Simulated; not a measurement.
# HfSn2, r2SCAN: a self-consistent calculation at fixed positions

Program: an electronic-structure code (development build), plane waves with its own PAW datasets. The cell is a known structure type with other elements put in, at an estimated volume. It was generated, and needn't be a real material.

## Input

Lengths are in Å, energies in eV and positions fractional. Keys for the starting density, mixing and convergence are left out.

```yaml
crystal:
  lattice:
    - [4.066586, 0.0, 0.0]
    - [-2.033293, 3.521767, 0.0]
    - [0.0, 0.0, 4.506916]
  atoms:
    - { symbol: Hf, position: [0.0, 0.0, 0.0] }
    - { symbol: Sn, position: [0.3333, 0.6667, 0.5] }
    - { symbol: Sn, position: [0.6666, 0.3333, 0.5] }
kpoints:
  mp_grid: { grid: [5, 5, 4], shift: [0.0, 0.0, 0.5] }
magnetization:
  spin_polarized: false
scf:
  occupations: { method: fermi_dirac }
  lower_state_search: "off"
hamiltonian:
  pseudopotentials: { kind: paw }
  xc: r2scan
basis:
  ecutwfc: 500
```

## Result

- Free energy: -27804.8571 eV per cell, -9268.2857 eV per atom (its zero depends on the PAW datasets)
- Energy extrapolated to zero smearing: -27804.8249 eV per cell
- Valence electrons: 54
- k-points at the start of the run: 18
- Spin: not polarised

Electrons near each atom are the smooth valence density's integral over a sphere (radii in Å: Hf 1.40, Sn 1.40). The spheres may overlap, only waves up to 11 Å⁻¹ are summed, and the values aren't ionic charges.

| Atom | Electrons |
|---|---|
| Hf 1 | 23.80 |
| Sn 2 | 13.04 |
| Sn 3 | 13.04 |

Long-wave Fourier components of the smooth valence density, as its integral over the cell times exp(-iG·r), in electrons:

| h k l | d, Å | Re | Im |
|---|---|---|---|
| 0 0 1 | 4.507 | -0.12 | 0.00 |
| 0 1 0 | 3.522 | 9.78 | 0.00 |
| 1 0 0 | 3.522 | 9.77 | 0.00 |
| 1 -1 0 | 3.522 | 9.77 | 0.00 |
| 0 1 1 | 2.775 | 24.0 | 0.00 |
| 0 1 -1 | 2.775 | 24.0 | 0.00 |
| 1 0 1 | 2.775 | 24.0 | 0.00 |
| 1 0 -1 | 2.775 | 24.0 | 0.00 |
| 1 -1 1 | 2.775 | 24.0 | 0.00 |
| 1 -1 -1 | 2.775 | 24.0 | 0.00 |
| 0 0 2 | 2.253 | 25.9 | 0.00 |
| 1 1 0 | 2.033 | 23.1 | 0.00 |
| 1 -2 0 | 2.033 | 23.1 | 0.00 |
| 2 -1 0 | 2.033 | 23.1 | 0.01 |

This state isn't known to be the ground state.
